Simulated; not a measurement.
# Pt2Ta2O8, PBE: a self-consistent calculation at fixed positions

Program: an electronic-structure code (development build), plane waves with its own PAW datasets. The cell is a known structure type with other elements put in, at an estimated volume. It was generated, and needn't be a real material.

## Input

Lengths are in Å, energies in eV and positions fractional. Keys for the starting density, mixing and convergence are left out.

```yaml
crystal:
  lattice:
    - [4.996454, 0.0, 0.0]
    - [0.0, 5.146575, 0.0]
    - [-0.541141, 0.0, 4.794179]
  atoms:
    - { symbol: Pt, position: [0.25, 0.7694, 0.0] }
    - { symbol: Pt, position: [0.75, 0.2306, 0.0] }
    - { symbol: Ta, position: [0.25, 0.3056, 0.5] }
    - { symbol: Ta, position: [0.75, 0.6944, 0.5] }
    - { symbol: O, position: [0.49, 0.462, 0.266] }
    - { symbol: O, position: [0.01, 0.462, 0.734] }
    - { symbol: O, position: [0.51, 0.538, 0.734] }
    - { symbol: O, position: [0.99, 0.538, 0.266] }
    - { symbol: O, position: [0.081, 0.069, 0.258] }
    - { symbol: O, position: [0.419, 0.069, 0.742] }
    - { symbol: O, position: [0.919, 0.931, 0.742] }
    - { symbol: O, position: [0.581, 0.931, 0.258] }
kpoints:
  mp_grid: { grid: [4, 4, 4], shift: [0.0, 0.0, 0.0] }
magnetization:
  spin_polarized: false
scf:
  occupations: { method: fermi_dirac }
  lower_state_search: "off"
hamiltonian:
  pseudopotentials: { kind: paw }
  xc: pbe
basis:
  ecutwfc: 420
```

## Result

- Free energy: -49442.8858 eV per cell, -4120.2405 eV per atom (its zero depends on the PAW datasets)
- Energy extrapolated to zero smearing: -49442.6974 eV per cell
- Valence electrons: 110
- k-points at the start of the run: 30
- Spin: not polarised

Electrons near each atom are the smooth valence density's integral over a sphere (radii in Å: Pt 1.40, Ta 1.40, O 0.95). The spheres may overlap, only waves up to 11 Å⁻¹ are summed, and the values aren't ionic charges.

| Atom | Electrons |
|---|---|
| Pt 1 | 16.88 |
| Pt 2 | 16.88 |
| Ta 3 | 12.73 |
| Ta 4 | 12.73 |
| O 5 | 5.85 |
| O 6 | 5.85 |
| O 7 | 5.85 |
| O 8 | 5.85 |
| O 9 | 5.80 |
| O 10 | 5.80 |
| O 11 | 5.80 |
| O 12 | 5.80 |

Long-wave Fourier components of the smooth valence density, as its integral over the cell times exp(-iG·r), in electrons:

| h k l | d, Å | Re | Im |
|---|---|---|---|
| 0 1 0 | 5.147 | -4.51 | 0.00 |
| 0 0 1 | 4.794 | 6.68 | 0.00 |
| 1 1 0 | 3.573 | 5.62 | 0.00 |
| 1 -1 0 | 3.573 | -5.62 | 0.00 |
| 0 1 1 | 3.508 | 9.13 | 0.00 |
| 0 1 -1 | 3.508 | 9.13 | 0.00 |
| 1 1 -1 | 2.983 | 35.9 | 0.00 |
| 1 -1 -1 | 2.983 | -35.9 | 0.00 |
| 1 1 1 | 2.760 | 28.8 | 0.00 |
| 1 -1 1 | 2.760 | -28.8 | 0.00 |
| 0 2 0 | 2.573 | -1.51 | 0.00 |
| 2 0 0 | 2.482 | -4.44 | 0.00 |
| 0 0 2 | 2.397 | -3.00 | 0.00 |
| 2 0 -1 | 2.313 | 1.67 | 0.00 |

This state isn't known to be the ground state.
